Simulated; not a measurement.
# Pd2S4K2, a composed functional: a self-consistent calculation at fixed positions

Program: an electronic-structure code (development build), plane waves with its own PAW datasets. The cell is a known structure type with other elements put in, then strained and with its atoms displaced. It was generated, and needn't be a real material.

## Input

Lengths are in Å, energies in eV and positions fractional. Keys for the starting density, mixing and convergence are left out.

```yaml
crystal:
  lattice:
    - [7.512438, -0.020446, -0.053485]
    - [-0.020446, 7.419762, -0.029589]
    - [-0.025461, -0.014086, 3.539119]
  atoms:
    - { symbol: Pd, position: [0.514454, 0.017931, 0.040248] }
    - { symbol: Pd, position: [0.99354, 0.505442, 0.988843] }
    - { symbol: S, position: [0.353605, 0.154451, 0.487484] }
    - { symbol: S, position: [0.837721, 0.33913, 0.485367] }
    - { symbol: S, position: [0.663565, 0.844735, 0.538627] }
    - { symbol: S, position: [0.140343, 0.648501, 0.500131] }
    - { symbol: K, position: [0.011999, 0.010933, 0.999267] }
    - { symbol: K, position: [0.510161, 0.485358, 0.981784] }
kpoints:
  mp_grid: { grid: [3, 3, 5], shift: [0.0, 0.0, 0.5] }
magnetization:
  spin_polarized: false
scf:
  occupations: { method: fermi_dirac, width: 0.0106 }
  lower_state_search: "off"
hamiltonian:
  pseudopotentials: { kind: paw }
  xc: { exchange: { rpw86: 0.51, pbe: 0.49 }, correlation: pbesol }
total_charge: 1
basis:
  ecutwfc: 420
```

## Result

- Free energy: -20766.9819 eV per cell, -2595.8727 eV per atom (its zero depends on the PAW datasets)
- Energy extrapolated to zero smearing: -20766.9792 eV per cell
- Valence electrons: 77
- k-points at the start of the run: 23
- Spin: not polarised

Electrons near each atom are the smooth valence density's integral over a sphere (radii in Å: Pd 1.40, S 1.32, K 1.40). The spheres may overlap, only waves up to 11 Å⁻¹ are summed, and the values aren't ionic charges.

| Atom | Electrons |
|---|---|
| Pd 1 | 17.20 |
| Pd 2 | 17.23 |
| S 3 | 5.21 |
| S 4 | 5.13 |
| S 5 | 5.08 |
| S 6 | 5.18 |
| K 7 | 7.82 |
| K 8 | 7.82 |

Long-wave Fourier components of the smooth valence density, as its integral over the cell times exp(-iG·r), in electrons:

| h k l | d, Å | Re | Im |
|---|---|---|---|
| 1 0 0 | 7.512 | 0.24 | 2.86 |
| 0 1 0 | 7.420 | -0.08 | -2.80 |
| 1 -1 0 | 5.293 | -22.4 | -3.10 |
| 1 1 0 | 5.264 | -22.3 | 2.95 |
| 2 0 0 | 3.756 | 33.4 | -3.01 |
| 0 2 0 | 3.710 | 32.8 | -3.80 |
| 0 0 1 | 3.539 | 23.9 | -1.43 |
| 2 -1 0 | 3.358 | -9.35 | -1.22 |
| 2 1 0 | 3.344 | 8.45 | -4.50 |
| 1 -2 0 | 3.334 | 9.34 | 0.99 |
| 1 2 0 | 3.319 | -8.55 | 0.99 |
| 1 0 -1 | 3.219 | 0.62 | -1.82 |
| 0 1 -1 | 3.204 | 0.96 | 2.51 |
| 0 1 1 | 3.184 | -1.62 | -5.60 |

This state isn't known to be the ground state.
